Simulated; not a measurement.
# Na15F16, PBE: a self-consistent calculation at fixed positions

Program: an electronic-structure code (development build), plane waves with its own PAW datasets. The cell is a crystal's, with a point defect. It was generated, and needn't be a real material.

## Input

Lengths are in Å, energies in eV and positions fractional. Keys for the starting density, mixing and convergence are left out.

```yaml
crystal:
  lattice:
    - [-4.64073176, 4.64073176, 4.64073176]
    - [4.64073176, -4.64073176, 4.64073176]
    - [4.64073176, 4.64073176, -4.64073176]
  atoms:
    - { symbol: Na, position: [0.0, 0.25, 0.75] }
    - { symbol: Na, position: [0.0, 0.5, 0.5] }
    - { symbol: Na, position: [0.0, 0.75, 0.25] }
    - { symbol: Na, position: [0.25, 0.0, 0.75] }
    - { symbol: Na, position: [0.25, 0.25, 0.5] }
    - { symbol: Na, position: [0.25, 0.5, 0.25] }
    - { symbol: Na, position: [0.25, 0.75, 0.0] }
    - { symbol: Na, position: [0.5, 0.0, 0.5] }
    - { symbol: Na, position: [0.5, 0.25, 0.25] }
    - { symbol: Na, position: [0.5, 0.5, 0.0] }
    - { symbol: Na, position: [0.5, 0.75, 0.75] }
    - { symbol: Na, position: [0.75, 0.0, 0.25] }
    - { symbol: Na, position: [0.75, 0.25, 0.0] }
    - { symbol: Na, position: [0.75, 0.5, 0.75] }
    - { symbol: Na, position: [0.75, 0.75, 0.5] }
    - { symbol: F, position: [0.5, 0.5, 0.5] }
    - { symbol: F, position: [0.5, 0.75, 0.25] }
    - { symbol: F, position: [0.5, 0.0, 0.0] }
    - { symbol: F, position: [0.5, 0.25, 0.75] }
    - { symbol: F, position: [0.75, 0.5, 0.25] }
    - { symbol: F, position: [0.745553462, 0.745553462, 0.0], spin: 0.1667 }
    - { symbol: F, position: [0.745553462, 0.0, 0.745553462], spin: 0.1667 }
    - { symbol: F, position: [0.75, 0.25, 0.5] }
    - { symbol: F, position: [0.0, 0.5, 0.0] }
    - { symbol: F, position: [0.0, 0.745553462, 0.745553462], spin: 0.1667 }
    - { symbol: F, position: [0.0, 0.0, 0.5] }
    - { symbol: F, position: [0.0, 0.254446538, 0.254446538], spin: 0.1667 }
    - { symbol: F, position: [0.25, 0.5, 0.75] }
    - { symbol: F, position: [0.25, 0.75, 0.5] }
    - { symbol: F, position: [0.254446538, 0.0, 0.254446538], spin: 0.1667 }
    - { symbol: F, position: [0.254446538, 0.254446538, 0.0], spin: 0.1667 }
kpoints:
  mp_grid: { grid: [3, 3, 3], shift: [0.0, 0.0, 0.0] }
magnetization:
  spin_polarized: true
scf:
  occupations: { method: fermi_dirac, width: 0.0342 }
hamiltonian:
  pseudopotentials: { kind: paw }
  xc: pbe
basis:
  ecutwfc: 420
```

## Result

- Free energy: -35266.2400 eV per cell, -1137.6206 eV per atom (its zero depends on the PAW datasets)
- Energy extrapolated to zero smearing: -35266.2020 eV per cell
- Valence electrons: 247
- k-points at the start of the run: 4
- Spin: collinear

Electrons near each atom are the smooth valence density's integral over a sphere (radii in Å: Na 1.40, F 0.96). The spheres may overlap, only waves up to 11 Å⁻¹ are summed, and the values aren't ionic charges. The spin moments are the program's own, from other spheres that don't overlap.

| Atom | Electrons | Spin moment, μB |
|---|---|---|
| Na 1 | 8.44 | 0.00 |
| Na 2 | 8.47 | 0.00 |
| Na 3 | 8.44 | 0.00 |
| Na 4 | 8.44 | 0.00 |
| Na 5 | 8.44 | 0.00 |
| Na 6 | 8.44 | 0.00 |
| Na 7 | 8.44 | 0.00 |
| Na 8 | 8.47 | 0.00 |
| Na 9 | 8.44 | 0.00 |
| Na 10 | 8.47 | 0.00 |
| Na 11 | 8.44 | 0.00 |
| Na 12 | 8.44 | 0.00 |
| Na 13 | 8.44 | 0.00 |
| Na 14 | 8.44 | 0.00 |
| Na 15 | 8.44 | 0.00 |
| F 16 | 6.72 | 0.01 |
| F 17 | 6.72 | 0.02 |
| F 18 | 6.72 | 0.01 |
| F 19 | 6.72 | 0.02 |
| F 20 | 6.72 | 0.02 |
| F 21 | 6.66 | 0.13 |
| F 22 | 6.66 | 0.13 |
| F 23 | 6.72 | 0.02 |
| F 24 | 6.72 | 0.01 |
| F 25 | 6.66 | 0.13 |
| F 26 | 6.72 | 0.01 |
| F 27 | 6.66 | 0.13 |
| F 28 | 6.72 | 0.02 |
| F 29 | 6.72 | 0.02 |
| F 30 | 6.66 | 0.13 |
| F 31 | 6.66 | 0.13 |

Long-wave Fourier components of the smooth valence density, as its integral over the cell times exp(-iG·r), in electrons:

| h k l | d, Å | Re | Im |
|---|---|---|---|
| 0 0 1 | 6.563 | -8.89 | 0.00 |
| 0 1 0 | 6.563 | -8.89 | 0.00 |
| 0 1 -1 | 6.563 | -8.89 | 0.00 |
| 1 0 0 | 6.563 | -8.89 | 0.00 |
| 1 0 -1 | 6.563 | -8.89 | 0.00 |
| 1 -1 0 | 6.563 | -8.89 | 0.00 |
| 1 1 -1 | 4.641 | -7.65 | 0.00 |
| 1 -1 1 | 4.641 | -7.65 | 0.00 |
| 1 -1 -1 | 4.641 | -7.65 | 0.00 |
| 0 2 -1 | 3.789 | -7.83 | 0.00 |
| 1 1 0 | 3.789 | -7.83 | 0.00 |
| 1 1 -2 | 3.789 | -7.83 | 0.00 |
| 2 0 -1 | 3.789 | -7.83 | 0.00 |
| 0 1 1 | 3.789 | -7.83 | 0.00 |

This state isn't known to be the ground state.
